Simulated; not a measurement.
# Mn2Br6Cs2, r2SCAN: a self-consistent calculation at fixed positions

Program: an electronic-structure code (development build), plane waves with its own PAW datasets. The cell is disordered. It was generated, and needn't be a real material.

## Input

Lengths are in Å, energies in eV and positions fractional. Keys for the starting density, mixing and convergence are left out.

```yaml
crystal:
  lattice:
    - [6.743473, 1.251334, 0.344111]
    - [-4.422833, 6.719816, 1.022294]
    - [-0.012857, -0.604578, 7.189922]
  atoms:
    - { symbol: Mn, position: [0.761823, 0.321038, 0.668505] }
    - { symbol: Mn, position: [0.272407, 0.73541, 0.694547] }
    - { symbol: Br, position: [0.013499, 0.605234, 0.368292] }
    - { symbol: Br, position: [0.241037, 0.54435, 0.061821] }
    - { symbol: Br, position: [0.530992, 0.46036, 0.350813] }
    - { symbol: Br, position: [0.436092, 0.061397, 0.074117] }
    - { symbol: Br, position: [0.502932, 0.815027, 0.339225] }
    - { symbol: Br, position: [0.877393, 0.235089, 0.041559] }
    - { symbol: Cs, position: [0.804025, 0.750009, 0.954353] }
    - { symbol: Cs, position: [0.063355, 0.066705, 0.442098] }
kpoints:
  mp_grid: { grid: [3, 3, 3], shift: [0.5, 0.5, 0.0] }
magnetization:
  spin_polarized: false
scf:
  occupations: { method: fermi_dirac, width: 0.0458 }
  lower_state_search: "off"
hamiltonian:
  pseudopotentials: { kind: paw }
  xc: r2scan
basis:
  ecutwfc: 500
```

## Result

- Free energy: -35931.5903 eV per cell, -3593.1590 eV per atom (its zero depends on the PAW datasets)
- Energy extrapolated to zero smearing: -35931.5500 eV per cell
- Valence electrons: 90
- k-points at the start of the run: 14
- Spin: not polarised

Electrons near each atom are the smooth valence density's integral over a sphere (radii in Å: Mn 1.40, Br 1.40, Cs 1.40). The spheres may overlap, only waves up to 11 Å⁻¹ are summed, and the values aren't ionic charges.

| Atom | Electrons |
|---|---|
| Mn 1 | 13.64 |
| Mn 2 | 13.68 |
| Br 3 | 6.05 |
| Br 4 | 6.00 |
| Br 5 | 6.04 |
| Br 6 | 6.00 |
| Br 7 | 6.03 |
| Br 8 | 5.98 |
| Cs 9 | 6.67 |
| Cs 10 | 6.68 |

Long-wave Fourier components of the smooth valence density, as the integral over the cell of the density times exp(-iG·r), in electrons:

| h k l | d, Å | Re | Im |
|---|---|---|---|
| 0 1 0 | 7.486 | -8.75 | 6.73 |
| 0 0 1 | 7.191 | -5.40 | 3.26 |
| 1 0 0 | 6.346 | 0.74 | 0.42 |
| 1 -1 0 | 6.127 | -24.0 | 1.57 |
| 0 1 1 | 5.393 | 2.33 | -3.28 |
| 0 1 -1 | 5.001 | 3.88 | 2.59 |
| 1 0 1 | 4.904 | -3.86 | 5.27 |
| 1 -1 -1 | 4.674 | 0.28 | 23.0 |
| 1 -1 1 | 4.653 | 6.31 | -13.3 |
| 1 0 -1 | 4.625 | 1.53 | -1.87 |
| 1 1 0 | 4.127 | 20.3 | -7.75 |
| 1 -2 0 | 3.949 | 13.3 | 1.01 |
| 0 2 0 | 3.743 | -15.9 | -0.92 |
| 1 1 1 | 3.709 | -10.7 | 26.5 |

This state isn't known to be the ground state. Spin polarisation was switched off, and a magnetic state may lie much lower.
